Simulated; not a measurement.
# Rb4O2, a composed functional: a self-consistent calculation at fixed positions

Program: an electronic-structure code (development build), plane waves with its own PAW datasets. The cell is strained, with displaced atoms. It was generated, and needn't be a real material.

## Input

Lengths are in Å, energies in eV and positions fractional. Keys for the starting density, mixing and convergence are left out.

```yaml
crystal:
  lattice:
    - [-3.337764, 6.660658, 3.443879]
    - [3.479846, 0.0587, 3.468561]
    - [3.547666, 3.43984, -0.009119]
  atoms:
    - { symbol: Rb, position: [0.119146, 0.357053, 0.263425] }
    - { symbol: Rb, position: [0.630358, 0.877571, 0.25527] }
    - { symbol: Rb, position: [0.377243, 0.127173, 0.741541] }
    - { symbol: Rb, position: [0.878513, 0.618594, 0.759077] }
    - { symbol: O, position: [0.996827, 0.020121, 0.992632] }
    - { symbol: O, position: [0.501902, 0.499156, 0.000294] }
kpoints:
  mp_grid: { grid: [3, 4, 5], shift: [0.0, 0.5, 0.0] }
magnetization:
  spin_polarized: false
scf:
  occupations: { method: methfessel_paxton, width: 0.167 }
  lower_state_search: "off"
hamiltonian:
  pseudopotentials: { kind: paw }
  xc: { exchange: { rpbe: 0.74, rpw86: 0.26 }, correlation: pbe }
basis:
  ecutwfc: 420
```

## Result

- Free energy: -14268.1179 eV per cell, -2378.0197 eV per atom (its zero depends on the PAW datasets)
- Energy extrapolated to zero smearing: -14268.1179 eV per cell
- Valence electrons: 48
- k-points at the start of the run: 30
- Spin: not polarised

Electrons near each atom are the smooth valence density's integral over a sphere (radii in Å: Rb 1.40, O 0.95). The spheres may overlap, only waves up to 11 Å⁻¹ are summed, and the values aren't ionic charges.

| Atom | Electrons |
|---|---|
| Rb 1 | 7.51 |
| Rb 2 | 7.51 |
| Rb 3 | 7.50 |
| Rb 4 | 7.51 |
| O 5 | 5.50 |
| O 6 | 5.49 |

Long-wave Fourier components of the smooth valence density, as its integral over the cell times exp(-iG·r), in electrons:

| h k l | d, Å | Re | Im |
|---|---|---|---|
| 1 0 0 | 7.810 | 0.42 | 0.54 |
| 0 1 1 | 4.226 | -0.57 | -0.55 |
| 0 1 0 | 4.164 | 0.29 | -1.44 |
| 1 0 1 | 4.136 | 0.55 | 0.83 |
| 0 0 1 | 4.030 | 10.5 | 0.25 |
| 1 1 1 | 4.016 | 11.1 | -0.41 |
| 1 -1 0 | 3.924 | 11.1 | 0.70 |
| 2 0 0 | 3.905 | 11.4 | 0.11 |
| 1 -1 -1 | 3.476 | -9.68 | 0.59 |
| 1 1 0 | 3.467 | -9.59 | -1.00 |
| 2 0 1 | 3.368 | -9.22 | 1.18 |
| 1 0 -1 | 3.203 | -0.08 | 0.60 |
| 2 1 1 | 3.149 | -0.92 | 0.36 |
| 2 -1 0 | 3.086 | -0.32 | 0.76 |

This state isn't known to be the ground state.
